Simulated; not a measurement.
# TiS2, r2SCAN0: a self-consistent calculation at fixed positions

Program: an electronic-structure code (development build), plane waves with its own PAW datasets. The cell is a known structure type with other elements put in, at an estimated volume. It was generated, and needn't be a real material.

## Input

Lengths are in Å, energies in eV and positions fractional. Keys for the starting density, mixing and convergence are left out.

```yaml
crystal:
  lattice:
    - [0.0, 3.047648, 3.047648]
    - [3.047648, 0.0, 3.047648]
    - [3.047648, 3.047648, 0.0]
  atoms:
    - { symbol: Ti, position: [0.0, 0.0, 0.0] }
    - { symbol: S, position: [0.25, 0.25, 0.25] }
    - { symbol: S, position: [0.75, 0.75, 0.75] }
kpoints:
  mp_grid: { grid: [3, 3, 3], shift: [0, 0, 0] }
magnetization:
  spin_polarized: false
scf:
  occupations: { method: fermi_dirac }
hamiltonian:
  pseudopotentials: { kind: paw }
  xc: r2scan0
basis:
  ecutwfc: 500
```

## Result

The hybrid ran on the mesh above. Its free energy and density were then corrected to a 5×5×5 mesh, by adding the change that an r2SCAN run showed between the two meshes.

- Free energy: -4317.0165 eV per cell, -1439.0055 eV per atom (its zero depends on the PAW datasets)
- Valence electrons: 24
- k-points at the start of the run: 4
- Spin: not polarised

Electrons near each atom are the smooth valence density's integral over a sphere (radii in Å: Ti 1.40, S 1.32). The spheres may overlap, only waves up to 11 Å⁻¹ are summed, and the values aren't ionic charges.

| Atom | Electrons |
|---|---|
| Ti 1 | 10.55 |
| S 2 | 5.36 |
| S 3 | 5.36 |

Long-wave Fourier components of the smooth valence density, as the integral over the cell of the density times exp(-iG·r), in electrons:

| h k l | d, Å | Re | Im |
|---|---|---|---|
| 0 1 0 | 3.519 | 7.97 | 0.00 |
| 1 0 0 | 3.519 | 7.97 | 0.00 |
| 0 0 1 | 3.519 | 7.97 | 0.00 |
| 1 1 1 | 3.519 | 7.97 | 0.00 |
| 0 1 1 | 3.048 | 1.74 | 0.00 |
| 1 0 1 | 3.048 | 1.74 | 0.00 |
| 1 1 0 | 3.048 | 1.74 | 0.00 |
| 1 -1 0 | 2.155 | 7.42 | 0.00 |
| 0 1 -1 | 2.155 | 7.42 | 0.00 |
| 1 0 -1 | 2.155 | 7.42 | 0.00 |
| 1 2 1 | 2.155 | 7.42 | 0.00 |
| 2 1 1 | 2.155 | 7.42 | 0.00 |
| 1 1 2 | 2.155 | 7.42 | 0.00 |
| 1 -1 1 | 1.838 | 4.14 | 0.00 |

This state isn't known to be the ground state.
